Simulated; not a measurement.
# Ir2O4, PBE with spin-orbit coupling: a self-consistent calculation at fixed positions

Program: an electronic-structure code (development build), plane waves with its own PAW datasets. The cell is strained, with displaced atoms. It was generated, and needn't be a real material.

## Input

Lengths are in Å, energies in eV and positions fractional. Keys for the starting density, mixing and convergence are left out.

```yaml
crystal:
  lattice:
    - [4.616359, 0.00647, -0.045084]
    - [0.00647, 4.596904, -0.023496]
    - [-0.031609, -0.016473, 3.236487]
  atoms:
    - { symbol: Ir, position: [0.998337, 0.03607, 0.95442], spin: 1, spin_axis: [-0.00977, -0.00509, 0.99994] }
    - { symbol: Ir, position: [0.503158, 0.485834, 0.494087], spin: 1, spin_axis: [-0.00977, -0.00509, 0.99994] }
    - { symbol: O, position: [0.308933, 0.299871, 0.985015] }
    - { symbol: O, position: [0.185995, 0.809029, 0.491147] }
    - { symbol: O, position: [0.6922, 0.687754, 0.01045] }
    - { symbol: O, position: [0.797791, 0.213713, 0.469489] }
kpoints:
  mp_grid: { grid: [4, 4, 6], shift: [0.5, 0.0, 0.5] }
magnetization:
  noncollinear: true
  spin_orbit: true
scf:
  occupations: { method: fermi_dirac, width: 0.0303 }
hamiltonian:
  pseudopotentials: { kind: paw_fr }
  xc: pbe
basis:
  ecutwfc: 420
```

## Result

- Free energy: -26198.3593 eV per cell, -4366.3932 eV per atom (its zero depends on the PAW datasets)
- Energy extrapolated to zero smearing: -26198.3560 eV per cell
- Valence electrons: 58
- k-points at the start of the run: 96
- Spin: spinor wavefunctions, with every site's spin moment under 0.01 μB

Electrons near each atom are the smooth valence density's integral over a sphere (radii in Å: Ir 1.40, O 0.95). The spheres may overlap, only waves up to 11 Å⁻¹ are summed, and the values aren't ionic charges.

| Atom | Electrons |
|---|---|
| Ir 1 | 16.24 |
| Ir 2 | 16.38 |
| O 3 | 5.77 |
| O 4 | 5.63 |
| O 5 | 5.64 |
| O 6 | 5.79 |

Long-wave Fourier components of the smooth valence density, as its integral over the cell times exp(-iG·r), in electrons:

| h k l | d, Å | Re | Im |
|---|---|---|---|
| 1 0 0 | 4.616 | -0.15 | 0.59 |
| 0 1 0 | 4.597 | -0.81 | -4.38 |
| 1 1 0 | 3.261 | 22.9 | -1.99 |
| 1 -1 0 | 3.253 | 22.4 | -0.01 |
| 0 0 1 | 3.236 | -0.34 | 1.57 |
| 1 0 -1 | 2.674 | 10.2 | -2.54 |
| 0 1 -1 | 2.659 | 10.9 | -3.51 |
| 0 1 1 | 2.634 | 12.0 | 1.31 |
| 1 0 1 | 2.626 | 12.2 | 2.23 |
| 1 1 -1 | 2.322 | -12.8 | -2.89 |
| 2 0 0 | 2.308 | 3.86 | -0.63 |
| 1 -1 -1 | 2.302 | 12.3 | 0.32 |
| 0 2 0 | 2.298 | 2.42 | -1.47 |
| 1 -1 1 | 2.287 | 11.7 | 5.33 |

This state isn't known to be the ground state.
